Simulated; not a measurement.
# Se2K3NaO8, a composed functional: a self-consistent calculation at fixed positions

Program: an electronic-structure code (development build), plane waves with its own PAW datasets. The cell is a known structure type with other elements put in, at an estimated volume, with no exact symmetry. It was generated, and needn't be a real material.

## Input

Lengths are in Å, energies in eV and positions fractional. Keys for the starting density, mixing and convergence are left out.

```yaml
crystal:
  lattice:
    - [5.87258653, 0.0117636, 0.01773336]
    - [-2.92610603, 5.10810345, 0.01415292]
    - [0.02267581, 0.03398945, 7.47175711]
  atoms:
    - { symbol: Se, position: [0.32048, 0.672181, 0.270118] }
    - { symbol: Se, position: [0.665312, 0.325768, 0.753996] }
    - { symbol: K, position: [0.341995, 0.673974, 0.826349] }
    - { symbol: K, position: [0.701836, 0.350759, 0.176105] }
    - { symbol: K, position: [0.0093, 0.031456, 0.475954] }
    - { symbol: Na, position: [0.991146, 0.004151, 0.012797] }
    - { symbol: O, position: [0.31061, 0.658854, 0.488013] }
    - { symbol: O, position: [0.669732, 0.313637, 0.496532] }
    - { symbol: O, position: [0.171069, 0.355335, 0.223778] }
    - { symbol: O, position: [0.609874, 0.779008, 0.216425] }
    - { symbol: O, position: [0.152219, 0.794531, 0.209637] }
    - { symbol: O, position: [0.369226, 0.185887, 0.830326] }
    - { symbol: O, position: [0.801062, 0.624354, 0.819393] }
    - { symbol: O, position: [0.796349, 0.169972, 0.830062] }
kpoints:
  mp_grid: { grid: [4, 4, 3], shift: [0.5, 0.5, 0.5] }
magnetization:
  spin_polarized: false
scf:
  occupations: { method: fermi_dirac }
  lower_state_search: "off"
hamiltonian:
  pseudopotentials: { kind: paw }
  xc: { exchange: { pbe: 0.42, slater: 0.58 }, correlation: pbesol }
basis:
  ecutwfc: 420
```

## Result

- Free energy: -21246.3730 eV per cell, -1517.5981 eV per atom (its zero depends on the PAW datasets)
- Energy extrapolated to zero smearing: -21246.3730 eV per cell
- Valence electrons: 116
- k-points at the start of the run: 24
- Spin: not polarised

Electrons near each atom are the smooth valence density's integral over a sphere (radii in Å: Se 1.40, K 1.40, Na 1.40, O 0.95). The spheres may overlap, only waves up to 11 Å⁻¹ are summed, and the values aren't ionic charges.

| Atom | Electrons |
|---|---|
| Se 1 | 19.28 |
| Se 2 | 18.28 |
| K 3 | 7.83 |
| K 4 | 7.89 |
| K 5 | 7.82 |
| Na 6 | 8.37 |
| O 7 | 5.78 |
| O 8 | 5.48 |
| O 9 | 5.77 |
| O 10 | 5.91 |
| O 11 | 5.90 |
| O 12 | 5.80 |
| O 13 | 5.79 |
| O 14 | 5.87 |

Long-wave Fourier components of the smooth valence density, as its integral over the cell times exp(-iG·r), in electrons:

| h k l | d, Å | Re | Im |
|---|---|---|---|
| 0 0 1 | 7.471 | 6.10 | -4.00 |
| 0 1 0 | 5.114 | -10.3 | -1.26 |
| 1 0 0 | 5.101 | -7.21 | 0.58 |
| 1 -1 0 | 5.084 | -12.3 | 1.20 |
| 0 1 1 | 4.238 | 27.3 | -0.10 |
| 1 0 1 | 4.232 | -19.3 | -1.02 |
| 1 -1 1 | 4.205 | 27.2 | -4.07 |
| 0 1 -1 | 4.202 | -18.6 | -2.39 |
| 1 -1 -1 | 4.202 | -16.4 | -2.89 |
| 1 0 -1 | 4.194 | 26.6 | 10.1 |
| 0 0 2 | 3.736 | -29.5 | 11.5 |
| 0 1 2 | 3.030 | 18.9 | -3.65 |
| 1 0 2 | 3.028 | 22.6 | -2.72 |
| 1 -1 2 | 3.011 | 15.1 | -0.70 |

This state isn't known to be the ground state.
